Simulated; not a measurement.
# Pt4Cs4, r2SCAN: a self-consistent calculation at fixed positions

Program: an electronic-structure code (development build), plane waves with its own PAW datasets. The cell is a known structure type with other elements put in, at an estimated volume. It was generated, and needn't be a real material.

## Input

Lengths are in Å, energies in eV and positions fractional. Keys for the starting density, mixing and convergence are left out.

```yaml
crystal:
  lattice:
    - [7.018035, 0.0, 0.0]
    - [0.0, 4.53675, 0.0]
    - [0.0, 0.0, 7.465942]
  atoms:
    - { symbol: Pt, position: [0.9995, 0.25, 0.1908] }
    - { symbol: Pt, position: [0.5005, 0.75, 0.6908] }
    - { symbol: Pt, position: [0.4995, 0.25, 0.3092] }
    - { symbol: Pt, position: [0.0005, 0.75, 0.8092] }
    - { symbol: Cs, position: [0.185, 0.25, 0.59] }
    - { symbol: Cs, position: [0.315, 0.75, 0.09] }
    - { symbol: Cs, position: [0.685, 0.25, 0.91] }
    - { symbol: Cs, position: [0.815, 0.75, 0.41] }
kpoints:
  mp_grid: { grid: [3, 4, 3], shift: [0.0, 0.5, 0.5] }
magnetization:
  spin_polarized: false
scf:
  occupations: { method: gaussian, width: 0.0149 }
  lower_state_search: "off"
hamiltonian:
  pseudopotentials: { kind: paw }
  xc: r2scan
basis:
  ecutwfc: 500
```

## Result

- Free energy: -72883.8989 eV per cell, -9110.4874 eV per atom (its zero depends on the PAW datasets)
- Energy extrapolated to zero smearing: -72883.8989 eV per cell
- Valence electrons: 108
- k-points at the start of the run: 8
- Spin: not polarised

Electrons near each atom are the smooth valence density's integral over a sphere (radii in Å: Pt 1.40, Cs 1.40). The spheres may overlap, only waves up to 11 Å⁻¹ are summed, and the values aren't ionic charges.

| Atom | Electrons |
|---|---|
| Pt 1 | 16.87 |
| Pt 2 | 16.87 |
| Pt 3 | 16.87 |
| Pt 4 | 16.87 |
| Cs 5 | 6.75 |
| Cs 6 | 6.75 |
| Cs 7 | 6.75 |
| Cs 8 | 6.75 |

Long-wave Fourier components of the smooth valence density, as its integral over the cell times exp(-iG·r), in electrons:

| h k l | d, Å | Re | Im |
|---|---|---|---|
| 1 0 1 | 5.114 | 14.1 | 0.00 |
| 1 0 -1 | 5.114 | 14.1 | 0.00 |
| 0 1 1 | 3.877 | -40.0 | 0.00 |
| 0 1 -1 | 3.877 | 40.0 | 0.00 |
| 0 0 2 | 3.733 | -31.1 | 0.00 |
| 2 0 0 | 3.509 | 39.3 | 0.00 |
| 1 1 1 | 3.394 | 11.6 | 0.00 |
| 1 1 -1 | 3.394 | 11.6 | 0.00 |
| 1 -1 1 | 3.394 | -11.6 | 0.00 |
| 1 -1 -1 | 3.394 | -11.6 | 0.00 |
| 1 0 2 | 3.296 | -11.6 | 0.00 |
| 1 0 -2 | 3.296 | 11.6 | 0.00 |
| 2 0 1 | 3.176 | 5.53 | 0.00 |
| 2 0 -1 | 3.176 | -5.53 | 0.00 |

This state isn't known to be the ground state.
